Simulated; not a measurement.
# PdSn3, HSE06: a self-consistent calculation at fixed positions

Program: an electronic-structure code (development build), plane waves with its own PAW datasets. The cell is a known structure type with other elements put in, then strained and with its atoms displaced. It was generated, and needn't be a real material.

## Input

Lengths are in Å, energies in eV and positions fractional. Keys for the starting density, mixing and convergence are left out.

```yaml
crystal:
  lattice:
    - [4.396611, 0.012726, -0.024902]
    - [0.012726, 4.316972, -0.058444]
    - [-0.024902, -0.058444, 4.433313]
  atoms:
    - { symbol: Pd, position: [0.02164, 0.944022, 0.06401] }
    - { symbol: Sn, position: [0.033819, 0.462664, 0.578009] }
    - { symbol: Sn, position: [0.506313, 0.069999, 0.446525] }
    - { symbol: Sn, position: [0.456815, 0.508151, 0.86139] }
kpoints:
  mp_grid: { grid: [3, 3, 3], shift: [0, 0, 0] }
magnetization:
  spin_polarized: false
scf:
  occupations: { method: fermi_dirac, width: 0.0306 }
hamiltonian:
  pseudopotentials: { kind: paw }
  xc: hse06
basis:
  ecutwfc: 420
```

## Result

The hybrid ran on the mesh above. Its free energy and density were then corrected to a 4×4×4 mesh, by adding the change that a PBE run showed between the two meshes.

- Free energy: -25056.7868 eV per cell, -6264.1967 eV per atom (its zero depends on the PAW datasets)
- Valence electrons: 60
- k-points at the start of the run: 14
- Spin: not polarised

Electrons near each atom are the smooth valence density's integral over a sphere (radii in Å: Pd 1.40, Sn 1.40). The spheres may overlap, only waves up to 11 Å⁻¹ are summed, and the values aren't ionic charges.

| Atom | Electrons |
|---|---|
| Pd 1 | 17.28 |
| Sn 2 | 12.63 |
| Sn 3 | 12.39 |
| Sn 4 | 12.69 |

Long-wave Fourier components of the smooth valence density, as its integral over the cell times exp(-iG·r), in electrons:

| h k l | d, Å | Re | Im |
|---|---|---|---|
| 0 0 1 | 4.432 | 1.02 | 3.82 |
| 1 0 0 | 4.396 | 4.09 | -6.61 |
| 0 1 0 | 4.316 | 2.47 | -1.30 |
| 1 0 -1 | 3.139 | 4.43 | 2.60 |
| 0 1 -1 | 3.134 | 3.98 | 26.5 |
| 1 0 1 | 3.104 | 8.49 | -5.99 |
| 1 1 0 | 3.088 | 4.11 | 8.05 |
| 1 -1 0 | 3.071 | 3.28 | -2.62 |
| 0 1 1 | 3.051 | 6.01 | -7.89 |
| 1 1 -1 | 2.567 | 24.9 | -0.04 |
| 1 -1 1 | 2.538 | 18.0 | -2.34 |
| 1 -1 -1 | 2.511 | 29.4 | -3.72 |
| 1 1 1 | 2.502 | 25.6 | 0.12 |
| 0 0 2 | 2.216 | 12.9 | -1.67 |

This state isn't known to be the ground state.
